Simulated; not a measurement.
# NaDySe2, r2SCAN with spin-orbit coupling: a self-consistent calculation at fixed positions

Program: an electronic-structure code (development build), plane waves with its own PAW datasets. The cell is a known structure type with other elements put in, at an estimated volume. It was generated, and needn't be a real material.

## Input

Lengths are in Å, energies in eV and positions fractional. Keys for the starting density, mixing and convergence are left out.

```yaml
crystal:
  lattice:
    - [2.025603, 3.508448, 0.0]
    - [-2.025603, 3.508448, 0.0]
    - [0.0, -2.338962, 7.135348]
  atoms:
    - { symbol: Na, position: [0.0, 0.0, 0.0] }
    - { symbol: Dy, position: [0.5, 0.5, 0.5], spin: 5, spin_axis: [0.0, -0.31149, 0.95025] }
    - { symbol: Se, position: [0.23958, 0.23958, 0.71874] }
    - { symbol: Se, position: [0.76042, 0.76042, 0.28126] }
kpoints:
  mp_grid: { grid: [5, 5, 3], shift: [0.5, 0.5, 0.0] }
magnetization:
  noncollinear: true
  spin_orbit: true
scf:
  occupations: { method: fermi_dirac, width: 0.0587 }
hamiltonian:
  pseudopotentials: { kind: paw_fr }
  xc: r2scan
basis:
  ecutwfc: 500
```

## Result

- Free energy: -23043.7918 eV per cell, -5760.9480 eV per atom (its zero depends on the PAW datasets)
- Energy extrapolated to zero smearing: -23043.7918 eV per cell
- Valence electrons: 61
- k-points at the start of the run: 24
- Spin: spinor wavefunctions
- Total spin moment of the cell: about (0.0, -1.5, 4.7) μB

Electrons near each atom are the smooth valence density's integral over a sphere (radii in Å: Na 1.40, Dy 1.40, Se 1.40). The spheres may overlap, only waves up to 11 Å⁻¹ are summed, and the values aren't ionic charges. The spin moments are the program's own, under a smooth weight round each atom that overlaps its neighbours', so an atom can show some of a neighbour's spin and they needn't add up to the total.

| Atom | Electrons | Spin moment (x, y, z), μB |
|---|---|---|
| Na 1 | 8.20 | 0.00, 0.00, 0.00 |
| Dy 2 | 17.71 | 0.00, -1.48, 4.50 |
| Se 3 | 15.18 | 0.00, 0.00, 0.01 |
| Se 4 | 15.18 | 0.00, 0.00, 0.01 |

Long-wave Fourier components of the smooth valence density, as its integral over the cell times exp(-iG·r), in electrons:

| h k l | d, Å | Re | Im |
|---|---|---|---|
| 0 0 1 | 7.135 | -15.5 | 0.00 |
| 0 0 2 | 3.568 | -1.43 | 0.00 |
| 1 1 -1 | 3.462 | -5.12 | 0.00 |
| 1 0 0 | 3.462 | -5.11 | 0.00 |
| 0 1 0 | 3.462 | -5.11 | 0.00 |
| 1 1 0 | 3.334 | -2.88 | 0.00 |
| 1 0 -1 | 3.334 | -2.91 | 0.00 |
| 0 1 -1 | 3.334 | -2.91 | 0.00 |
| 0 1 1 | 2.934 | 39.7 | 0.00 |
| 1 0 1 | 2.934 | 39.7 | 0.00 |
| 1 1 -2 | 2.934 | 39.7 | 0.00 |
| 1 1 1 | 2.714 | 1.35 | 0.00 |
| 0 1 -2 | 2.714 | 1.38 | 0.00 |
| 1 0 -2 | 2.714 | 1.38 | 0.00 |

This state isn't known to be the ground state. An open f shell has many self-consistent states, and a run often ends in a higher one.
